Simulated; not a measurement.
# TiO3Ca2, r2SCAN with spin-orbit coupling: a self-consistent calculation at fixed positions

Program: an electronic-structure code (development build), plane waves with its own PAW datasets. The cell is a known structure type with other elements put in, at an estimated volume. It was generated, and needn't be a real material.

## Input

Lengths are in Å, energies in eV and positions fractional. Keys for the starting density, mixing and convergence are left out.

```yaml
crystal:
  lattice:
    - [2.422353, 2.284195, 0.0]
    - [2.422353, -2.284195, 0.0]
    - [1.538803, 0.0, -10.758348]
  atoms:
    - { symbol: Ti, position: [0.702, 0.702, 0.495], spin: 1, spin_axis: [-0.31898, -0.93904, -0.12826] }
    - { symbol: O, position: [0.183, 0.183, 0.503] }
    - { symbol: O, position: [0.837, 0.837, 0.323] }
    - { symbol: Ca, position: [0.312, 0.312, 0.273] }
    - { symbol: Ca, position: [0.182, 0.182, 0.719] }
    - { symbol: O, position: [0.718, 0.718, 0.662] }
kpoints:
  mp_grid: { grid: [5, 5, 2], shift: [0.0, 0.0, 0.0] }
magnetization:
  noncollinear: true
  spin_orbit: true
scf:
  occupations: { method: fermi_dirac }
hamiltonian:
  pseudopotentials: { kind: paw_fr }
  xc: r2scan
basis:
  ecutwfc: 500
```

## Result

- Free energy: -7859.5617 eV per cell, -1309.9269 eV per atom (its zero depends on the PAW datasets)
- Energy extrapolated to zero smearing: -7859.5316 eV per cell
- Valence electrons: 50
- k-points at the start of the run: 50
- Spin: spinor wavefunctions
- Total spin moment of the cell: about (-0.4, -1.1, -0.1) μB

Electrons near each atom are the smooth valence density's integral over a sphere (radii in Å: Ti 1.40, O 0.95, Ca 1.40). The spheres may overlap, only waves up to 11 Å⁻¹ are summed, and the values aren't ionic charges. The spin moments are the program's own, under a smooth weight round each atom that overlaps its neighbours', so an atom can show some of a neighbour's spin and they needn't add up to the total.

| Atom | Electrons | Spin moment (x, y, z), μB |
|---|---|---|
| Ti 1 | 11.50 | -0.27, -0.79, -0.11 |
| O 2 | 5.67 | -0.03, -0.10, -0.01 |
| O 3 | 5.77 | -0.01, -0.02, 0.00 |
| Ca 4 | 8.54 | 0.00, 0.00, 0.00 |
| Ca 5 | 8.53 | -0.01, -0.02, 0.00 |
| O 6 | 5.78 | -0.01, -0.04, -0.01 |

Long-wave Fourier components of the smooth valence density, as its integral over the cell times exp(-iG·r), in electrons:

| h k l | d, Å | Re | Im |
|---|---|---|---|
| 0 0 1 | 10.758 | -26.1 | -0.59 |
| 0 0 2 | 5.379 | -5.14 | -0.89 |
| 0 0 3 | 3.586 | 3.35 | 1.45 |
| 0 1 0 | 3.308 | 1.46 | 0.84 |
| 1 0 0 | 3.308 | 1.46 | 0.84 |
| 0 1 1 | 3.252 | -0.60 | -3.67 |
| 1 0 1 | 3.252 | -0.60 | -3.67 |
| 0 1 -1 | 3.078 | -0.30 | -6.73 |
| 1 0 -1 | 3.078 | -0.30 | -6.73 |
| 0 1 2 | 2.949 | -1.55 | 8.90 |
| 1 0 2 | 2.949 | -1.55 | 8.90 |
| 0 1 -2 | 2.702 | -1.20 | 6.39 |
| 1 0 -2 | 2.702 | -1.20 | 6.39 |
| 0 0 4 | 2.690 | 15.2 | 0.64 |

This state isn't known to be the ground state.
